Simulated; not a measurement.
# Cr4Nd4Li4, r2SCAN: a self-consistent calculation at fixed positions

Program: an electronic-structure code (development build), plane waves with its own PAW datasets. The cell is a known structure type with other elements put in, at an estimated volume. It was generated, and needn't be a real material.

## Input

Lengths are in Å, energies in eV and positions fractional. Keys for the starting density, mixing and convergence are left out.

```yaml
crystal:
  lattice:
    - [4.45271328, 0.0, 0.0]
    - [0.0, 4.45271328, 0.0]
    - [0.0, 0.0, 12.90795965]
  atoms:
    - { symbol: Cr, position: [0.0, 0.0, 0.0], spin: 3.0 }
    - { symbol: Cr, position: [0.0, 0.0, 0.5], spin: -3.0 }
    - { symbol: Cr, position: [0.5, 0.5, 0.0], spin: 3.0 }
    - { symbol: Cr, position: [0.5, 0.5, 0.5], spin: -3.0 }
    - { symbol: Nd, position: [0.0, 0.5, 0.379], spin: 3.0 }
    - { symbol: Nd, position: [0.0, 0.5, 0.879], spin: -3.0 }
    - { symbol: Nd, position: [0.5, 0.0, 0.121], spin: 3.0 }
    - { symbol: Nd, position: [0.5, 0.0, 0.621], spin: -3.0 }
    - { symbol: Li, position: [0.0, 0.0, 0.25] }
    - { symbol: Li, position: [0.0, 0.0, 0.75] }
    - { symbol: Li, position: [0.5, 0.5, 0.25] }
    - { symbol: Li, position: [0.5, 0.5, 0.75] }
kpoints:
  mp_grid: { grid: [4, 4, 2], shift: [0.0, 0.0, 0.0] }
magnetization:
  spin_polarized: true
scf:
  occupations: { method: fermi_dirac }
hamiltonian:
  pseudopotentials: { kind: paw }
  xc: r2scan
basis:
  ecutwfc: 500
```

## Result

- Free energy: -43720.2172 eV per cell, -3643.3514 eV per atom (its zero depends on the PAW datasets)
- Energy extrapolated to zero smearing: -43720.0355 eV per cell
- Valence electrons: 124
- k-points at the start of the run: 20 (the crystal's symmetry wasn't imposed)
- Spin: collinear
- Total spin moment of the cell: about 0.0 μB

Electrons near each atom are the smooth valence density's integral over a sphere (radii in Å: Cr 1.40, Nd 1.40, Li 1.40). The spheres may overlap, only waves up to 11 Å⁻¹ are summed, and the values aren't ionic charges. The spin moments are the program's own, from other spheres that don't overlap.

| Atom | Electrons | Spin moment, μB |
|---|---|---|
| Cr 1 | 13.27 | -3.40 |
| Cr 2 | 13.27 | 3.40 |
| Cr 3 | 13.27 | 3.40 |
| Cr 4 | 13.27 | -3.40 |
| Nd 5 | 11.84 | 3.25 |
| Nd 6 | 11.84 | -3.25 |
| Nd 7 | 11.84 | 3.25 |
| Nd 8 | 11.84 | -3.25 |
| Li 9 | 2.83 | 0.17 |
| Li 10 | 2.83 | -0.17 |
| Li 11 | 2.83 | 0.17 |
| Li 12 | 2.83 | -0.17 |

Long-wave Fourier components of the smooth valence density, as its integral over the cell times exp(-iG·r), in electrons:

| h k l | d, Å | Re | Im |
|---|---|---|---|
| 0 0 2 | 6.454 | 42.9 | 0.00 |
| 0 1 2 | 3.665 | 0.00 | -32.2 |
| 0 1 -2 | 3.665 | 0.00 | 32.2 |
| 1 0 2 | 3.665 | 0.00 | 32.2 |
| 1 0 -2 | 3.665 | 0.00 | -32.2 |
| 0 0 4 | 3.227 | 18.1 | 0.00 |
| 1 1 0 | 3.148 | 18.2 | 0.00 |
| 1 -1 0 | 3.148 | 18.2 | 0.00 |
| 1 1 2 | 2.830 | 27.8 | 0.00 |
| 1 1 -2 | 2.830 | 27.8 | 0.00 |
| 1 -1 2 | 2.830 | 27.8 | 0.00 |
| 1 -1 -2 | 2.830 | 27.8 | 0.00 |
| 0 1 4 | 2.613 | 0.00 | -2.25 |
| 0 1 -4 | 2.613 | 0.00 | 2.25 |

This state isn't known to be the ground state. An open f shell has many self-consistent states, and a run often ends in a higher one.
